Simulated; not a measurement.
# Bi2V2O8, PBE +U: a self-consistent calculation at fixed positions

Program: an electronic-structure code (development build), plane waves with its own PAW datasets. The cell matches entry 9012062 of the Crystallography Open Database, at 1.001 times its volume per atom.

## Input

Lengths are in Å, energies in eV and positions fractional. Keys for the starting density, mixing and convergence are left out.

```yaml
crystal:
  lattice:
    - [-2.57427548, 2.57427548, 5.86256604]
    - [2.57427548, -2.57427548, 5.86256604]
    - [2.57427548, 2.57427548, -5.86256604]
  atoms:
    - { symbol: Bi, position: [0.875, 0.625, 0.25] }
    - { symbol: Bi, position: [0.125, 0.375, 0.75] }
    - { symbol: V, position: [0.375, 0.125, 0.25], spin: 2.0 }
    - { symbol: V, position: [0.625, 0.875, 0.75], spin: 2.0 }
    - { symbol: O, position: [0.7019, 0.3409, 0.636] }
    - { symbol: O, position: [0.8409, 0.7049, 0.639] }
    - { symbol: O, position: [0.2049, 0.0659, 0.864] }
    - { symbol: O, position: [0.5659, 0.2019, 0.861] }
    - { symbol: O, position: [0.2981, 0.6591, 0.364] }
    - { symbol: O, position: [0.1591, 0.2951, 0.361] }
    - { symbol: O, position: [0.7951, 0.9341, 0.136] }
    - { symbol: O, position: [0.4341, 0.7981, 0.139] }
kpoints:
  mp_grid: { grid: [4, 4, 5], shift: [0.0, 0.0, 0.0] }
magnetization:
  spin_polarized: true
scf:
  occupations: { method: fermi_dirac }
  lower_state_search: "off"
hamiltonian:
  pseudopotentials: { kind: paw }
  xc: pbe
  hubbard:
    projectors: all-electron-ortho-atomic
    sites: [{ species: V, l: d, u_eff: 4.79 }]
basis:
  ecutwfc: 420
```

## Result

- Free energy: -35150.6554 eV per cell, -2929.2213 eV per atom (its zero depends on the PAW datasets)
- Energy extrapolated to zero smearing: -35150.6554 eV per cell
- Valence electrons: 104
- k-points at the start of the run: 42
- Spin: collinear, with every site's spin moment under 0.01 μB

Electrons near each atom are the smooth valence density's integral over a sphere (radii in Å: Bi 1.40, V 1.40, O 0.95). The spheres may overlap, only waves up to 11 Å⁻¹ are summed, and the values aren't ionic charges.

| Atom | Electrons |
|---|---|
| Bi 1 | 12.48 |
| Bi 2 | 12.48 |
| V 3 | 14.50 |
| V 4 | 14.50 |
| O 5 | 5.71 |
| O 6 | 5.71 |
| O 7 | 5.71 |
| O 8 | 5.71 |
| O 9 | 5.71 |
| O 10 | 5.71 |
| O 11 | 5.71 |
| O 12 | 5.71 |

Long-wave Fourier components of the smooth valence density, as the integral over the cell of the density times exp(-iG·r), in electrons:

| h k l | d, Å | Re | Im |
|---|---|---|---|
| 0 1 0 | 4.714 | 3.35 | 0.00 |
| 0 1 -1 | 4.714 | 3.35 | 0.00 |
| 1 0 0 | 4.714 | -3.35 | 0.00 |
| 1 0 -1 | 4.714 | 3.35 | 0.00 |
| 2 1 -2 | 3.113 | -9.39 | 0.00 |
| 1 2 -2 | 3.113 | 9.39 | 0.00 |
| 1 2 -1 | 3.113 | -9.39 | 0.00 |
| 2 1 -1 | 3.113 | -9.39 | 0.00 |
| 2 0 -1 | 3.093 | -32.7 | 0.00 |
| 0 2 -1 | 3.093 | 32.7 | 0.00 |
| 1 1 0 | 3.093 | -32.7 | 0.00 |
| 1 1 -2 | 3.093 | 32.7 | 0.00 |
| 2 2 -2 | 2.931 | -17.5 | 0.00 |
| 1 -1 1 | 2.574 | -9.12 | 0.00 |

This state isn't known to be the ground state.
